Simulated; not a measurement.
# BiKGa2, r2SCAN: a self-consistent calculation at fixed positions

Program: an electronic-structure code (development build), plane waves with its own PAW datasets. The cell is a known structure type with other elements put in, at an estimated volume. It was generated, and needn't be a real material.

## Input

Lengths are in Å, energies in eV and positions fractional. Keys for the starting density, mixing and convergence are left out.

```yaml
crystal:
  lattice:
    - [2.018555, 3.496235, 0.0]
    - [-2.018555, 3.496235, 0.0]
    - [0.0, -2.330823, 7.199948]
  atoms:
    - { symbol: Bi, position: [0.0, 0.0, 0.0] }
    - { symbol: K, position: [0.5, 0.5, 0.5] }
    - { symbol: Ga, position: [0.73773, 0.73773, 0.21319] }
    - { symbol: Ga, position: [0.26227, 0.26227, 0.78681] }
kpoints:
  mp_grid: { grid: [5, 5, 3], shift: [0.5, 0.5, 0.0] }
magnetization:
  spin_polarized: false
scf:
  occupations: { method: fermi_dirac }
  lower_state_search: "off"
hamiltonian:
  pseudopotentials: { kind: paw }
  xc: r2scan
basis:
  ecutwfc: 500
```

## Result

- Free energy: -21533.3492 eV per cell, -5383.3373 eV per atom (its zero depends on the PAW datasets)
- Energy extrapolated to zero smearing: -21533.3355 eV per cell
- Valence electrons: 50
- k-points at the start of the run: 24
- Spin: not polarised

Electrons near each atom are the smooth valence density's integral over a sphere (radii in Å: Bi 1.40, K 1.40, Ga 1.40). The spheres may overlap, only waves up to 11 Å⁻¹ are summed, and the values aren't ionic charges.

| Atom | Electrons |
|---|---|
| Bi 1 | 13.05 |
| K 2 | 7.92 |
| Ga 3 | 11.97 |
| Ga 4 | 11.97 |

Long-wave Fourier components of the smooth valence density, as its integral over the cell times exp(-iG·r), in electrons:

| h k l | d, Å | Re | Im |
|---|---|---|---|
| 0 0 1 | 7.200 | 10.8 | 0.00 |
| 0 0 2 | 3.600 | -2.58 | 0.00 |
| 1 0 0 | 3.451 | 2.03 | 0.00 |
| 1 1 -1 | 3.451 | 2.03 | 0.00 |
| 0 1 0 | 3.451 | 2.03 | 0.00 |
| 1 0 -1 | 3.326 | -4.71 | 0.00 |
| 1 1 0 | 3.326 | -4.72 | 0.00 |
| 0 1 -1 | 3.326 | -4.71 | 0.00 |
| 1 0 1 | 2.935 | 29.8 | 0.00 |
| 1 1 -2 | 2.935 | 29.8 | 0.00 |
| 0 1 1 | 2.935 | 29.8 | 0.00 |
| 0 1 -2 | 2.718 | -3.85 | 0.00 |
| 1 0 -2 | 2.718 | -3.85 | 0.00 |
| 1 1 1 | 2.718 | -3.87 | 0.00 |

This state isn't known to be the ground state.
